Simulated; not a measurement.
# Ga3Zr2, PBE: a self-consistent calculation at fixed positions

Program: an electronic-structure code (development build), plane waves with its own PAW datasets. The cell is a crystal's, with a point defect. It was generated, and needn't be a real material.

## Input

Lengths are in Å, energies in eV and positions fractional. Keys for the starting density, mixing and convergence are left out.

```yaml
crystal:
  lattice:
    - [-0.067181, 4.137464, 0.094622]
    - [6.630112, -2.177174, -0.029747]
    - [-0.011233, -0.097678, -4.307288]
  atoms:
    - { symbol: Ga, position: [0.939079, 0.988895, 0.992998] }
    - { symbol: Ga, position: [0.875812, 0.686727, 0.492284] }
    - { symbol: Ga, position: [0.492532, 0.95277, 0.463798] }
    - { symbol: Zr, position: [0.409757, 0.700643, 0.969182] }
    - { symbol: Zr, position: [0.666963, 0.32401, 0.009974] }
kpoints:
  mp_grid: { grid: [5, 3, 4], shift: [0.0, 0.5, 0.0] }
magnetization:
  spin_polarized: false
scf:
  occupations: { method: fermi_dirac }
  lower_state_search: "off"
hamiltonian:
  pseudopotentials: { kind: paw }
  xc: pbe
basis:
  ecutwfc: 420
```

## Result

- Free energy: -19716.4392 eV per cell, -3943.2878 eV per atom (its zero depends on the PAW datasets)
- Energy extrapolated to zero smearing: -19716.3739 eV per cell
- Valence electrons: 63
- k-points at the start of the run: 31
- Spin: not polarised

Electrons near each atom are the smooth valence density's integral over a sphere (radii in Å: Ga 1.40, Zr 1.40). The spheres may overlap, only waves up to 11 Å⁻¹ are summed, and the values aren't ionic charges.

| Atom | Electrons |
|---|---|
| Ga 1 | 12.13 |
| Ga 2 | 12.07 |
| Ga 3 | 12.12 |
| Zr 4 | 10.13 |
| Zr 5 | 9.75 |

Long-wave Fourier components of the smooth valence density, as its integral over the cell times exp(-iG·r), in electrons:

| h k l | d, Å | Re | Im |
|---|---|---|---|
| 0 1 0 | 6.594 | 11.0 | 15.9 |
| 0 0 1 | 4.304 | 5.84 | -1.38 |
| 1 -1 0 | 3.981 | -2.46 | -2.67 |
| 1 0 0 | 3.907 | -3.66 | 13.0 |
| 0 1 -1 | 3.615 | -0.10 | -9.14 |
| 0 1 1 | 3.594 | -1.38 | -12.6 |
| 0 2 0 | 3.297 | 1.46 | 1.18 |
| 1 -2 0 | 3.062 | 3.65 | 6.19 |
| 1 -1 -1 | 2.986 | 10.6 | 7.63 |
| 1 1 0 | 2.963 | 1.21 | 0.87 |
| 1 0 -1 | 2.960 | 2.07 | -1.89 |
| 1 -1 1 | 2.863 | 7.69 | 11.5 |
| 1 0 1 | 2.830 | 4.11 | 0.82 |
| 0 2 -1 | 2.625 | -0.96 | 5.20 |

This state isn't known to be the ground state.
